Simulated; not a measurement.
# CsClO4, PBE: a self-consistent calculation at fixed positions

Program: an electronic-structure code (development build), plane waves with its own PAW datasets. The cell is strained, with displaced atoms. It was generated, and needn't be a real material.

## Input

Lengths are in Å, energies in eV and positions fractional. Keys for the starting density, mixing and convergence are left out.

```yaml
crystal:
  lattice:
    - [-0.013114, 4.012916, 3.961463]
    - [4.040798, 0.029159, 3.919191]
    - [4.072297, 4.002143, -0.00234]
  atoms:
    - { symbol: Cs, position: [0.51177, 0.491217, 0.493565] }
    - { symbol: Cl, position: [0.994354, 0.994811, 0.009753] }
    - { symbol: O, position: [0.122885, 0.1375, 0.117316] }
    - { symbol: O, position: [0.607447, 0.149844, 0.114697] }
    - { symbol: O, position: [0.135851, 0.127009, 0.617768] }
    - { symbol: O, position: [0.130155, 0.615328, 0.131134] }
kpoints:
  mp_grid: { grid: [4, 4, 4], shift: [0.5, 0.0, 0.0] }
magnetization:
  spin_polarized: false
scf:
  occupations: { method: fermi_dirac }
  lower_state_search: "off"
hamiltonian:
  pseudopotentials: { kind: paw }
  xc: pbe
basis:
  ecutwfc: 420
```

## Result

- Free energy: -9009.5079 eV per cell, -1501.5847 eV per atom (its zero depends on the PAW datasets)
- Energy extrapolated to zero smearing: -9009.4979 eV per cell
- Valence electrons: 40
- k-points at the start of the run: 32
- Spin: not polarised

Electrons near each atom are the smooth valence density's integral over a sphere (radii in Å: Cs 1.40, Cl 1.28, O 0.95). The spheres may overlap, only waves up to 11 Å⁻¹ are summed, and the values aren't ionic charges.

| Atom | Electrons |
|---|---|
| Cs 1 | 6.69 |
| Cl 2 | 6.83 |
| O 3 | 5.44 |
| O 4 | 5.40 |
| O 5 | 5.39 |
| O 6 | 5.44 |

Long-wave Fourier components of the smooth valence density, as its integral over the cell times exp(-iG·r), in electrons:

| h k l | d, Å | Re | Im |
|---|---|---|---|
| 1 0 0 | 4.643 | 6.08 | -7.66 |
| 0 0 1 | 4.625 | 6.84 | -7.83 |
| 1 1 1 | 4.622 | 6.82 | 7.34 |
| 0 1 0 | 4.577 | 5.62 | -8.72 |
| 0 1 1 | 4.063 | 8.25 | 0.35 |
| 1 0 1 | 3.993 | 8.20 | -0.28 |
| 1 1 0 | 3.941 | 8.24 | 0.14 |
| 1 1 2 | 2.854 | 5.29 | -0.02 |
| 1 0 -1 | 2.845 | 5.27 | 0.16 |
| 1 -1 0 | 2.841 | 5.33 | -0.92 |
| 2 1 1 | 2.819 | 5.17 | -1.13 |
| 1 2 1 | 2.813 | 5.10 | -0.24 |
| 0 1 -1 | 2.791 | 4.95 | -1.27 |
| 0 1 2 | 2.448 | -4.60 | -6.00 |

This state isn't known to be the ground state.
